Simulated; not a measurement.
# Si8Ag6Sc2, r2SCAN: a self-consistent calculation at fixed positions

Program: an electronic-structure code (development build), plane waves with its own PAW datasets. The cell is a known structure type with other elements put in, at an estimated volume. It was generated, and needn't be a real material.

## Input

Lengths are in Å, energies in eV and positions fractional. Keys for the starting density, mixing and convergence are left out.

```yaml
crystal:
  lattice:
    - [3.520321, 0.0, 0.0]
    - [1.760161, -7.038137, 0.0]
    - [0.0, 0.0, -11.716109]
  atoms:
    - { symbol: Si, position: [0.646, 0.708, 0.75] }
    - { symbol: Si, position: [0.354, 0.292, 0.25] }
    - { symbol: Ag, position: [0.2014, 0.5972, 0.3918] }
    - { symbol: Ag, position: [0.7986, 0.4028, 0.8918] }
    - { symbol: Ag, position: [0.7986, 0.4028, 0.6082] }
    - { symbol: Ag, position: [0.2014, 0.5972, 0.1082] }
    - { symbol: Si, position: [0.368, 0.264, 0.75] }
    - { symbol: Si, position: [0.632, 0.736, 0.25] }
    - { symbol: Sc, position: [0.5, 0.0, 0.0] }
    - { symbol: Sc, position: [0.5, 0.0, 0.5] }
    - { symbol: Si, position: [0.153, 0.694, 0.892] }
    - { symbol: Si, position: [0.847, 0.306, 0.392] }
    - { symbol: Si, position: [0.847, 0.306, 0.108] }
    - { symbol: Si, position: [0.153, 0.694, 0.608] }
    - { symbol: Ag, position: [0.0106, 0.9788, 0.75] }
    - { symbol: Ag, position: [0.9894, 0.0212, 0.25] }
kpoints:
  mp_grid: { grid: [5, 3, 2], shift: [0.0, 0.0, 0.0] }
magnetization:
  spin_polarized: false
scf:
  occupations: { method: fermi_dirac, width: 0.0136 }
  lower_state_search: "off"
hamiltonian:
  pseudopotentials: { kind: paw }
  xc: r2scan
basis:
  ecutwfc: 500
```

## Result

- Free energy: -55012.1261 eV per cell, -3438.2579 eV per atom (its zero depends on the PAW datasets)
- Energy extrapolated to zero smearing: -55012.1224 eV per cell
- Valence electrons: 168
- k-points at the start of the run: 16
- Spin: not polarised

Electrons near each atom are the smooth valence density's integral over a sphere (radii in Å: Si 1.40, Ag 1.40, Sc 1.40). The spheres may overlap, only waves up to 11 Å⁻¹ are summed, and the values aren't ionic charges.

| Atom | Electrons |
|---|---|
| Si 1 | 3.66 |
| Si 2 | 3.66 |
| Ag 3 | 18.20 |
| Ag 4 | 18.20 |
| Ag 5 | 18.20 |
| Ag 6 | 18.20 |
| Si 7 | 3.22 |
| Si 8 | 3.22 |
| Sc 9 | 9.25 |
| Sc 10 | 9.25 |
| Si 11 | 3.46 |
| Si 12 | 3.46 |
| Si 13 | 3.46 |
| Si 14 | 3.46 |
| Ag 15 | 18.28 |
| Ag 16 | 18.28 |

Long-wave Fourier components of the smooth valence density, as its integral over the cell times exp(-iG·r), in electrons:

| h k l | d, Å | Re | Im |
|---|---|---|---|
| 0 1 0 | 7.038 | -9.95 | 0.00 |
| 0 1 1 | 6.033 | 13.3 | 0.00 |
| 0 1 -1 | 6.033 | -13.3 | 0.00 |
| 0 0 2 | 5.858 | -10.4 | 0.00 |
| 0 1 2 | 4.503 | -24.5 | 0.00 |
| 0 1 -2 | 4.503 | -24.5 | 0.00 |
| 0 2 0 | 3.519 | 49.5 | 0.00 |
| 1 1 0 | 3.415 | 30.0 | 0.00 |
| 1 0 0 | 3.415 | 30.0 | 0.00 |
| 0 1 3 | 3.415 | 26.7 | 0.00 |
| 0 1 -3 | 3.415 | -26.7 | 0.00 |
| 0 2 1 | 3.370 | -36.1 | 0.00 |
| 0 2 -1 | 3.370 | 36.1 | 0.00 |
| 1 0 1 | 3.279 | -27.7 | 0.00 |

This state isn't known to be the ground state.
